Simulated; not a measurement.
# Zn2AuCu, PBE: a self-consistent calculation at fixed positions

Program: an electronic-structure code (development build), plane waves with its own PAW datasets. The cell matches entry 1510117 of the Crystallography Open Database, at 0.984 times its volume per atom.

## Input

Lengths are in Å, energies in eV and positions fractional. Keys for the starting density, mixing and convergence are left out.

```yaml
crystal:
  lattice:
    - [0.0, 3.038221, 3.038221]
    - [3.038221, 0.0, 3.038221]
    - [3.038221, 3.038221, 0.0]
  atoms:
    - { symbol: Zn, position: [0.25, 0.25, 0.25] }
    - { symbol: Zn, position: [0.75, 0.75, 0.75] }
    - { symbol: Au, position: [0.0, 0.0, 0.0] }
    - { symbol: Cu, position: [0.5, 0.5, 0.5] }
kpoints:
  mp_grid: { grid: [5, 5, 5], shift: [0.0, 0.0, 0.0] }
magnetization:
  spin_polarized: false
scf:
  occupations: { method: fermi_dirac }
  lower_state_search: "off"
hamiltonian:
  pseudopotentials: { kind: paw }
  xc: pbe
basis:
  ecutwfc: 420
```

## Result

- Free energy: -26413.0965 eV per cell, -6603.2741 eV per atom (its zero depends on the PAW datasets)
- Energy extrapolated to zero smearing: -26413.0737 eV per cell
- Valence electrons: 62
- k-points at the start of the run: 10
- Spin: not polarised

Electrons near each atom are the smooth valence density's integral over a sphere (radii in Å: Zn 1.40, Au 1.40, Cu 1.40). The spheres may overlap, only waves up to 11 Å⁻¹ are summed, and the values aren't ionic charges.

| Atom | Electrons |
|---|---|
| Zn 1 | 11.50 |
| Zn 2 | 11.50 |
| Au 3 | 18.10 |
| Cu 4 | 18.60 |

Long-wave Fourier components of the smooth valence density, as its integral over the cell times exp(-iG·r), in electrons:

| h k l | d, Å | Re | Im |
|---|---|---|---|
| 0 1 0 | 3.508 | -2.31 | 0.00 |
| 1 0 0 | 3.508 | -2.31 | 0.00 |
| 0 0 1 | 3.508 | -2.31 | 0.00 |
| 1 1 1 | 3.508 | -2.31 | 0.00 |
| 0 1 1 | 3.038 | 9.51 | 0.00 |
| 1 0 1 | 3.038 | 9.51 | 0.00 |
| 1 1 0 | 3.038 | 9.51 | 0.00 |
| 0 1 -1 | 2.148 | 33.3 | 0.00 |
| 1 0 -1 | 2.148 | 33.3 | 0.00 |
| 1 1 2 | 2.148 | 33.3 | 0.00 |
| 1 2 1 | 2.148 | 33.3 | 0.00 |
| 1 -1 0 | 2.148 | 33.3 | 0.00 |
| 2 1 1 | 2.148 | 33.3 | 0.00 |
| 0 2 1 | 1.832 | -4.60 | 0.00 |

This state isn't known to be the ground state.
